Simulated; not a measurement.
# Sn8Ni2Ho2, a composed functional: a self-consistent calculation at fixed positions

Program: an electronic-structure code (development build), plane waves with its own PAW datasets. The cell is a known structure type with other elements put in, at an estimated volume. It was generated, and needn't be a real material.

## Input

Lengths are in Å, energies in eV and positions fractional. Keys for the starting density, mixing and convergence are left out.

```yaml
crystal:
  lattice:
    - [4.408662, 0.0, 0.0]
    - [2.204331, -8.245166, 0.0]
    - [0.0, 0.0, -7.119342]
  atoms:
    - { symbol: Sn, position: [0.5, 0.0, 0.0] }
    - { symbol: Sn, position: [0.5, 0.0, 0.5] }
    - { symbol: Sn, position: [0.316, 0.368, 0.949] }
    - { symbol: Sn, position: [0.684, 0.632, 0.449] }
    - { symbol: Sn, position: [0.684, 0.632, 0.051] }
    - { symbol: Sn, position: [0.316, 0.368, 0.551] }
    - { symbol: Ni, position: [0.774, 0.452, 0.75] }
    - { symbol: Ni, position: [0.226, 0.548, 0.25] }
    - { symbol: Ho, position: [0.119, 0.762, 0.75] }
    - { symbol: Ho, position: [0.881, 0.238, 0.25] }
    - { symbol: Sn, position: [0.927, 0.146, 0.75] }
    - { symbol: Sn, position: [0.073, 0.854, 0.25] }
kpoints:
  mp_grid: { grid: [4, 3, 3], shift: [0.0, 0.5, 0.0] }
magnetization:
  spin_polarized: false
scf:
  occupations: { method: gaussian, width: 0.0116 }
  lower_state_search: "off"
hamiltonian:
  pseudopotentials: { kind: paw }
  xc:
    exchange: { pbe: { weight: 1.0, kappa: 1.261, mu: 0.1399 } }
    correlation: { pbe: { weight: 1.0, beta: 0.0401 } }
basis:
  ecutwfc: 420
```

## Result

- Free energy: -81869.7429 eV per cell, -6822.4786 eV per atom (its zero depends on the PAW datasets)
- Energy extrapolated to zero smearing: -81869.7394 eV per cell
- Valence electrons: 190
- k-points at the start of the run: 14
- Spin: not polarised

Electrons near each atom are the smooth valence density's integral over a sphere (radii in Å: Sn 1.40, Ni 1.38, Ho 1.40). The spheres may overlap, only waves up to 11 Å⁻¹ are summed, and the values aren't ionic charges.

| Atom | Electrons |
|---|---|
| Sn 1 | 12.31 |
| Sn 2 | 12.31 |
| Sn 3 | 12.42 |
| Sn 4 | 12.42 |
| Sn 5 | 12.42 |
| Sn 6 | 12.42 |
| Ni 7 | 17.83 |
| Ni 8 | 17.83 |
| Ho 9 | 18.97 |
| Ho 10 | 18.97 |
| Sn 11 | 12.38 |
| Sn 12 | 12.38 |

Long-wave Fourier components of the smooth valence density, as its integral over the cell times exp(-iG·r), in electrons:

| h k l | d, Å | Re | Im |
|---|---|---|---|
| 0 1 0 | 8.245 | -23.4 | 0.00 |
| 0 1 1 | 5.389 | 3.07 | 0.00 |
| 0 1 -1 | 5.389 | -3.07 | 0.00 |
| 1 0 0 | 4.259 | 9.84 | 0.00 |
| 1 1 0 | 4.259 | 9.84 | 0.00 |
| 0 2 0 | 4.123 | 4.94 | 0.00 |
| 1 0 1 | 3.655 | -6.10 | 0.00 |
| 1 0 -1 | 3.655 | 6.10 | 0.00 |
| 1 1 1 | 3.655 | 6.10 | 0.00 |
| 1 1 -1 | 3.655 | -6.10 | 0.00 |
| 0 2 1 | 3.568 | -14.9 | 0.00 |
| 0 2 -1 | 3.568 | 14.9 | 0.00 |
| 0 0 2 | 3.560 | -29.7 | 0.00 |
| 1 2 0 | 3.439 | -11.3 | 0.00 |

This state isn't known to be the ground state.
